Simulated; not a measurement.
# Te2Pr2, PBE +U: a self-consistent calculation at fixed positions

Program: an electronic-structure code (development build), plane waves with its own PAW datasets. The cell is strained, with displaced atoms. It was generated, and needn't be a real material.

## Input

Lengths are in Å, energies in eV and positions fractional. Keys for the starting density, mixing and convergence are left out.

```yaml
crystal:
  lattice:
    - [-3.022384, 6.191792, 3.3227]
    - [3.383364, 0.112994, 3.457692]
    - [3.324003, 3.160529, 0.172354]
  atoms:
    - { symbol: Te, position: [0.264988, 0.761967, 0.485212] }
    - { symbol: Te, position: [0.756607, 0.266596, 0.474256] }
    - { symbol: Pr, position: [0.002031, 0.030623, 0.969788], spin: 2.0 }
    - { symbol: Pr, position: [0.50162, 0.493676, 0.995072], spin: -2.0 }
kpoints:
  mp_grid: { grid: [3, 5, 5], shift: [0.0, 0.0, 0.0] }
magnetization:
  spin_polarized: true
scf:
  occupations: { method: fermi_dirac }
hamiltonian:
  pseudopotentials: { kind: paw }
  xc: pbe
  hubbard:
    sites: [{ species: Pr, l: f, u_eff: 6.65 }]
    projectors: all-electron-ortho-atomic
basis:
  ecutwfc: 420
```

## Result

- Free energy: -27833.2301 eV per cell, -6958.3075 eV per atom (its zero depends on the PAW datasets)
- Energy extrapolated to zero smearing: -27833.1866 eV per cell
- Valence electrons: 58
- k-points at the start of the run: 38
- Spin: collinear
- Total spin moment of the cell: about 0.0 μB

Electrons near each atom are the smooth valence density's integral over a sphere (radii in Å: Te 1.40, Pr 1.40). The spheres may overlap, only waves up to 11 Å⁻¹ are summed, and the values aren't ionic charges. The spin moments are the program's own, from other spheres that don't overlap.

| Atom | Electrons | Spin moment, μB |
|---|---|---|
| Te 1 | 14.24 | 0.00 |
| Te 2 | 14.24 | 0.00 |
| Pr 3 | 10.33 | 2.06 |
| Pr 4 | 10.35 | -2.06 |

Long-wave Fourier components of the smooth valence density, as its integral over the cell times exp(-iG·r), in electrons:

| h k l | d, Å | Re | Im |
|---|---|---|---|
| 1 0 0 | 7.263 | -0.76 | 0.02 |
| 0 1 1 | 4.048 | -0.45 | -0.60 |
| 0 1 0 | 4.009 | -0.49 | -1.78 |
| 1 1 1 | 3.904 | -7.84 | 1.04 |
| 1 0 1 | 3.759 | 1.23 | 1.22 |
| 1 -1 0 | 3.722 | -7.98 | 0.44 |
| 0 0 1 | 3.647 | -7.81 | -1.24 |
| 2 0 0 | 3.632 | -7.64 | 2.65 |
| 1 1 0 | 3.330 | 32.8 | -4.32 |
| 1 -1 -1 | 3.255 | 32.3 | -2.68 |
| 2 0 1 | 3.097 | 30.6 | 0.84 |
| 2 1 1 | 3.042 | 1.38 | -0.58 |
| 1 0 -1 | 2.917 | -0.27 | -0.83 |
| 2 -1 0 | 2.886 | 1.17 | 1.14 |

This state isn't known to be the ground state. An open f shell has many self-consistent states, and a run often ends in a higher one.
